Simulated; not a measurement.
# ZrRb2Cl6, PBE: a self-consistent calculation at fixed positions

Program: an electronic-structure code (development build), plane waves with its own PAW datasets. The cell is a known structure type with other elements put in, then strained and with its atoms displaced. It was generated, and needn't be a real material.

## Input

Lengths are in Å, energies in eV and positions fractional. Keys for the starting density, mixing and convergence are left out.

```yaml
crystal:
  lattice:
    - [0.005863, 5.282024, 5.307725]
    - [5.333854, 0.018164, 5.295425]
    - [5.358527, 5.294397, -0.00651]
  atoms:
    - { symbol: Zr, position: [0.981213, 0.007611, 0.970273] }
    - { symbol: Rb, position: [0.260023, 0.267476, 0.236582] }
    - { symbol: Rb, position: [0.72909, 0.801694, 0.757036] }
    - { symbol: Cl, position: [0.766808, 0.18853, 0.261316] }
    - { symbol: Cl, position: [0.239944, 0.752337, 0.255279] }
    - { symbol: Cl, position: [0.279769, 0.762321, 0.748247] }
    - { symbol: Cl, position: [0.757194, 0.216281, 0.772429] }
    - { symbol: Cl, position: [0.267156, 0.252547, 0.724068] }
    - { symbol: Cl, position: [0.77518, 0.762569, 0.25287] }
kpoints:
  mp_grid: { grid: [3, 3, 3], shift: [0.5, 0.0, 0.0] }
magnetization:
  spin_polarized: false
scf:
  occupations: { method: gaussian, width: 0.1416 }
  lower_state_search: "off"
hamiltonian:
  pseudopotentials: { kind: paw }
  xc: pbe
basis:
  ecutwfc: 420
```

## Result

- Free energy: -17212.0329 eV per cell, -1912.4481 eV per atom (its zero depends on the PAW datasets)
- Energy extrapolated to zero smearing: -17212.0329 eV per cell
- Valence electrons: 72
- k-points at the start of the run: 14
- Spin: not polarised

Electrons near each atom are the smooth valence density's integral over a sphere (radii in Å: Zr 1.40, Rb 1.40, Cl 1.28). The spheres may overlap, only waves up to 11 Å⁻¹ are summed, and the values aren't ionic charges.

| Atom | Electrons |
|---|---|
| Zr 1 | 9.94 |
| Rb 2 | 7.42 |
| Rb 3 | 7.43 |
| Cl 4 | 6.21 |
| Cl 5 | 6.17 |
| Cl 6 | 6.20 |
| Cl 7 | 6.32 |
| Cl 8 | 6.16 |
| Cl 9 | 6.23 |

Long-wave Fourier components of the smooth valence density, as the integral over the cell of the density times exp(-iG·r), in electrons:

| h k l | d, Å | Re | Im |
|---|---|---|---|
| 0 0 1 | 6.147 | 9.36 | 1.48 |
| 1 1 1 | 6.137 | 12.7 | 2.00 |
| 1 0 0 | 6.128 | 8.56 | 0.82 |
| 0 1 0 | 6.109 | 15.5 | -0.10 |
| 0 1 1 | 5.343 | 7.70 | 2.87 |
| 1 1 0 | 5.305 | 6.98 | 6.45 |
| 1 0 1 | 5.279 | 6.57 | 0.20 |
| 1 0 -1 | 3.771 | 8.62 | 3.49 |
| 1 1 2 | 3.766 | 7.63 | 2.41 |
| 1 2 1 | 3.758 | 8.72 | -0.98 |
| 1 -1 0 | 3.745 | 8.62 | 6.47 |
| 2 1 1 | 3.744 | 7.90 | 1.75 |
| 0 1 -1 | 3.740 | 7.93 | -3.13 |
| 0 1 2 | 3.224 | 0.97 | 2.11 |

This state isn't known to be the ground state.
